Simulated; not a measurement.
# PdBa2O3, r2SCAN with spin-orbit coupling: a self-consistent calculation at fixed positions

Program: an electronic-structure code (development build), plane waves with its own PAW datasets. The cell is a known structure type with other elements put in, then strained and with its atoms displaced. It was generated, and needn't be a real material.

## Input

Lengths are in Å, energies in eV and positions fractional. Keys for the starting density, mixing and convergence are left out.

```yaml
crystal:
  lattice:
    - [-0.002993, 4.160313, 0.000662]
    - [3.721438, -0.002656, 0.007478]
    - [1.845637, 2.077762, -6.539573]
  atoms:
    - { symbol: Pd, position: [0.496912, 0.991977, 0.999488] }
    - { symbol: Ba, position: [0.158697, 0.638558, 0.706409] }
    - { symbol: Ba, position: [0.860256, 0.347904, 0.304533] }
    - { symbol: O, position: [0.351177, 0.843404, 0.320355] }
    - { symbol: O, position: [0.665913, 0.156483, 0.67582] }
    - { symbol: O, position: [0.998813, 0.992058, 0.99621] }
kpoints:
  mp_grid: { grid: [5, 5, 3], shift: [0.5, 0.0, 0.5] }
magnetization:
  noncollinear: true
  spin_orbit: true
scf:
  occupations: { method: fermi_dirac }
hamiltonian:
  pseudopotentials: { kind: paw_fr }
  xc: r2scan
basis:
  ecutwfc: 500
```

## Result

- Free energy: -20591.3814 eV per cell, -3431.8969 eV per atom (its zero depends on the PAW datasets)
- Energy extrapolated to zero smearing: -20591.3773 eV per cell
- Valence electrons: 56
- k-points at the start of the run: 38
- Spin: spinor wavefunctions, with every site's spin moment under 0.01 μB

Electrons near each atom are the smooth valence density's integral over a sphere (radii in Å: Pd 1.40, Ba 1.40, O 0.95). The spheres may overlap, only waves up to 11 Å⁻¹ are summed, and the values aren't ionic charges.

| Atom | Electrons |
|---|---|
| Pd 1 | 17.37 |
| Ba 2 | 7.46 |
| Ba 3 | 7.46 |
| O 4 | 5.64 |
| O 5 | 5.65 |
| O 6 | 5.69 |

Long-wave Fourier components of the smooth valence density, as its integral over the cell times exp(-iG·r), in electrons:

| h k l | d, Å | Re | Im |
|---|---|---|---|
| 0 0 1 | 6.544 | 12.2 | 0.29 |
| 1 0 0 | 3.965 | -8.15 | -0.29 |
| 1 0 1 | 3.964 | -7.78 | -0.50 |
| 0 1 0 | 3.583 | 17.9 | 0.66 |
| 0 1 1 | 3.576 | 17.8 | 1.09 |
| 0 0 2 | 3.272 | 4.59 | 0.61 |
| 1 0 -1 | 3.011 | -4.60 | -0.70 |
| 1 0 2 | 3.010 | -4.50 | 0.51 |
| 0 1 -1 | 2.837 | 12.4 | 1.18 |
| 0 1 2 | 2.825 | 12.4 | 0.69 |
| 1 -1 0 | 2.776 | -21.0 | 1.22 |
| 1 1 1 | 2.772 | -21.0 | 0.21 |
| 1 -1 1 | 2.558 | -1.11 | -0.13 |
| 1 1 0 | 2.555 | -1.45 | -0.66 |

This state isn't known to be the ground state.
